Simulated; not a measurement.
# La4Se3O4, PBEsol: a self-consistent calculation at fixed positions

Program: an electronic-structure code (development build), plane waves with its own PAW datasets. The cell is a known structure type with other elements put in, at an estimated volume. It was generated, and needn't be a real material.

## Input

Lengths are in Å, energies in eV and positions fractional. Keys for the starting density, mixing and convergence are left out.

```yaml
crystal:
  lattice:
    - [-8.584177, 0.0, 0.0]
    - [0.0, -4.081711, 0.0]
    - [0.0, 2.040856, 6.537826]
  atoms:
    - { symbol: La, position: [0.0, 0.0, 0.0] }
    - { symbol: La, position: [0.5, 0.01879, 0.03758] }
    - { symbol: La, position: [0.76387, 0.68561, 0.37122] }
    - { symbol: La, position: [0.23613, 0.68561, 0.37122] }
    - { symbol: Se, position: [0.64453, 0.35772, 0.71544] }
    - { symbol: Se, position: [0.35547, 0.35772, 0.71544] }
    - { symbol: Se, position: [0.0, 0.31172, 0.62344] }
    - { symbol: O, position: [0.7554, 0.0877, 0.1754] }
    - { symbol: O, position: [0.2446, 0.0877, 0.1754] }
    - { symbol: O, position: [0.0, 0.5861, 0.1722] }
    - { symbol: O, position: [0.5, 0.6179, 0.2358] }
kpoints:
  mp_grid: { grid: [2, 5, 3], shift: [0.5, 0.0, 0.5] }
magnetization:
  spin_polarized: false
scf:
  occupations: { method: cold, width: 0.0996 }
  lower_state_search: "off"
hamiltonian:
  pseudopotentials: { kind: paw }
  xc: pbesol
basis:
  ecutwfc: 420
```

## Result

- Free energy: -43182.7576 eV per cell, -3925.7052 eV per atom (its zero depends on the PAW datasets)
- Energy extrapolated to zero smearing: -43182.7576 eV per cell
- Valence electrons: 116
- k-points at the start of the run: 8
- Spin: not polarised

Electrons near each atom are the smooth valence density's integral over a sphere (radii in Å: La 1.40, Se 1.40, O 0.95). The spheres may overlap, only waves up to 11 Å⁻¹ are summed, and the values aren't ionic charges.

| Atom | Electrons |
|---|---|
| La 1 | 8.28 |
| La 2 | 8.30 |
| La 3 | 8.25 |
| La 4 | 8.25 |
| Se 5 | 15.01 |
| Se 6 | 15.01 |
| Se 7 | 15.01 |
| O 8 | 5.67 |
| O 9 | 5.67 |
| O 10 | 5.69 |
| O 11 | 5.65 |

Long-wave Fourier components of the smooth valence density, as its integral over the cell times exp(-iG·r), in electrons:

| h k l | d, Å | Re | Im |
|---|---|---|---|
| 1 0 0 | 8.584 | -1.44 | 0.00 |
| 0 0 1 | 6.538 | -3.30 | 3.36 |
| 1 0 1 | 5.201 | -4.72 | -5.84 |
| 1 0 -1 | 5.201 | -4.72 | 5.84 |
| 2 0 0 | 4.292 | 7.01 | 0.00 |
| 0 1 0 | 3.896 | -12.9 | -20.6 |
| 0 1 -1 | 3.896 | -12.9 | 20.6 |
| 2 0 1 | 3.588 | 8.39 | 8.50 |
| 2 0 -1 | 3.588 | 8.39 | -8.50 |
| 1 1 0 | 3.548 | 4.04 | 0.78 |
| 1 1 -1 | 3.548 | 4.04 | -0.78 |
| 1 -1 0 | 3.548 | 4.04 | -0.78 |
| 1 -1 1 | 3.548 | 4.04 | 0.78 |
| 0 0 2 | 3.269 | -25.2 | -26.5 |

This state isn't known to be the ground state.
